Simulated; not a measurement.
# Cu2FeSnS4, PBE: a self-consistent calculation at fixed positions

Program: an electronic-structure code (development build), plane waves with its own PAW datasets. The cell is a known structure type with other elements put in, then strained and with its atoms displaced. It was generated, and needn't be a real material.

## Input

Lengths are in Å, energies in eV and positions fractional. Keys for the starting density, mixing and convergence are left out.

```yaml
crystal:
  lattice:
    - [0.003323, 5.402649, 0.006526]
    - [5.394399, 0.003323, 0.005452]
    - [2.69348, 2.696546, -5.326904]
  atoms:
    - { symbol: Cu, position: [0.781071, 0.262926, 0.460236] }
    - { symbol: Cu, position: [0.263085, 0.756135, 0.485684] }
    - { symbol: Fe, position: [0.992197, 0.02009, 0.012976] }
    - { symbol: Sn, position: [0.48814, 0.491402, 0.005602] }
    - { symbol: S, position: [0.135346, 0.155329, 0.232745] }
    - { symbol: S, position: [0.894325, 0.386574, 0.74778] }
    - { symbol: S, position: [0.60515, 0.618972, 0.259428] }
    - { symbol: S, position: [0.381744, 0.880597, 0.760895] }
kpoints:
  mp_grid: { grid: [4, 4, 4], shift: [0.5, 0.5, 0.5] }
magnetization:
  spin_polarized: false
scf:
  occupations: { method: fermi_dirac }
  lower_state_search: "off"
hamiltonian:
  pseudopotentials: { kind: paw }
  xc: pbe
basis:
  ecutwfc: 420
```

## Result

- Free energy: -27363.2549 eV per cell, -3420.4069 eV per atom (its zero depends on the PAW datasets)
- Energy extrapolated to zero smearing: -27363.1068 eV per cell
- Valence electrons: 92
- k-points at the start of the run: 32
- Spin: not polarised

Electrons near each atom are the smooth valence density's integral over a sphere (radii in Å: Cu 1.40, Fe 1.40, Sn 1.40, S 1.32). The spheres may overlap, only waves up to 11 Å⁻¹ are summed, and the values aren't ionic charges.

| Atom | Electrons |
|---|---|
| Cu 1 | 18.70 |
| Cu 2 | 18.68 |
| Fe 3 | 15.61 |
| Sn 4 | 12.78 |
| S 5 | 5.79 |
| S 6 | 5.46 |
| S 7 | 5.54 |
| S 8 | 5.45 |

Long-wave Fourier components of the smooth valence density, as the integral over the cell of the density times exp(-iG·r), in electrons:

| h k l | d, Å | Re | Im |
|---|---|---|---|
| 0 0 1 | 5.333 | -7.98 | -7.30 |
| 1 0 0 | 4.824 | 4.51 | -1.27 |
| 0 1 0 | 4.818 | 1.27 | -2.80 |
| 1 0 1 | 4.815 | 3.69 | -0.79 |
| 0 1 1 | 4.810 | 0.67 | -2.93 |
| 1 1 1 | 3.820 | -9.75 | -1.26 |
| 1 -1 0 | 3.815 | -9.62 | 5.95 |
| 1 1 0 | 3.110 | 47.7 | -16.6 |
| 1 -1 -1 | 3.103 | 47.5 | 7.25 |
| 1 -1 1 | 3.102 | 49.7 | -7.37 |
| 1 1 2 | 3.101 | 49.7 | 12.8 |
| 1 0 -1 | 2.973 | -0.10 | 0.85 |
| 0 1 -1 | 2.971 | 7.13 | -2.53 |
| 1 0 2 | 2.967 | 0.24 | -2.37 |

This state isn't known to be the ground state. Spin polarisation was switched off, and a magnetic state may lie much lower.
